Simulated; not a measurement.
# Ni2O2, a composed functional: a self-consistent calculation at fixed positions

Program: an electronic-structure code (development build), plane waves with its own PAW datasets. The cell is strained, with displaced atoms. It was generated, and needn't be a real material.

## Input

Lengths are in Å, energies in eV and positions fractional. Keys for the starting density, mixing and convergence are left out.

```yaml
crystal:
  lattice:
    - [-2.281722, 0.029311, 2.128149]
    - [2.226447, 0.042666, 2.072875]
    - [0.013355, 4.021859, 0.071977]
  atoms:
    - { symbol: Ni, position: [0.001562, 0.011361, 0.513044], spin: 2.0 }
    - { symbol: Ni, position: [0.485921, 0.50638, 0.992562], spin: 2.0 }
    - { symbol: O, position: [0.005815, 0.007244, 0.996672] }
    - { symbol: O, position: [0.50844, 0.496255, 0.505493] }
kpoints:
  mp_grid: { grid: [6, 6, 5], shift: [0, 0, 0] }
magnetization:
  spin_polarized: true
scf:
  occupations: { method: methfessel_paxton, width: 0.0557 }
hamiltonian:
  pseudopotentials: { kind: paw }
  xc: { exchange: pbesol, correlation: pbesol, exx: { coeff: 0.388 } }
basis:
  ecutwfc: 420
```

## Result

- Free energy: -12764.8401 eV per cell, -3191.2100 eV per atom (its zero depends on the PAW datasets)
- Energy extrapolated to zero smearing: -12764.8401 eV per cell
- Valence electrons: 48
- k-points at the start of the run: 92
- Spin: collinear
- Total spin moment of the cell: about 4.0 μB

Electrons near each atom are the smooth valence density's integral over a sphere (radii in Å: Ni 1.38, O 0.95). The spheres may overlap, only waves up to 11 Å⁻¹ are summed, and the values aren't ionic charges. The spin moments are the program's own, from other spheres that don't overlap.

| Atom | Electrons | Spin moment, μB |
|---|---|---|
| Ni 1 | 17.55 | 1.74 |
| Ni 2 | 17.54 | 1.74 |
| O 3 | 5.78 | 0.20 |
| O 4 | 5.78 | 0.20 |

Long-wave Fourier components of the smooth valence density, as its integral over the cell times exp(-iG·r), in electrons:

| h k l | d, Å | Re | Im |
|---|---|---|---|
| 0 0 1 | 4.020 | 0.04 | 2.22 |
| 1 0 0 | 3.112 | 0.06 | -1.27 |
| 0 1 0 | 3.033 | -0.03 | -0.74 |
| 1 0 1 | 2.486 | -16.4 | -0.94 |
| 0 1 1 | 2.457 | -16.3 | 1.64 |
| 1 0 -1 | 2.436 | -16.4 | -1.68 |
| 0 1 -1 | 2.387 | -16.3 | 0.88 |
| 1 -1 0 | 2.253 | 29.9 | 1.95 |
| 1 1 0 | 2.099 | 28.2 | -0.71 |
| 0 0 2 | 2.010 | 26.9 | -0.82 |
| 1 -1 -1 | 1.972 | 0.08 | -0.56 |
| 1 -1 1 | 1.960 | -0.14 | 2.44 |
| 1 1 1 | 1.888 | 0.09 | 2.60 |
| 1 1 -1 | 1.834 | -0.01 | -0.29 |

This state isn't known to be the ground state.
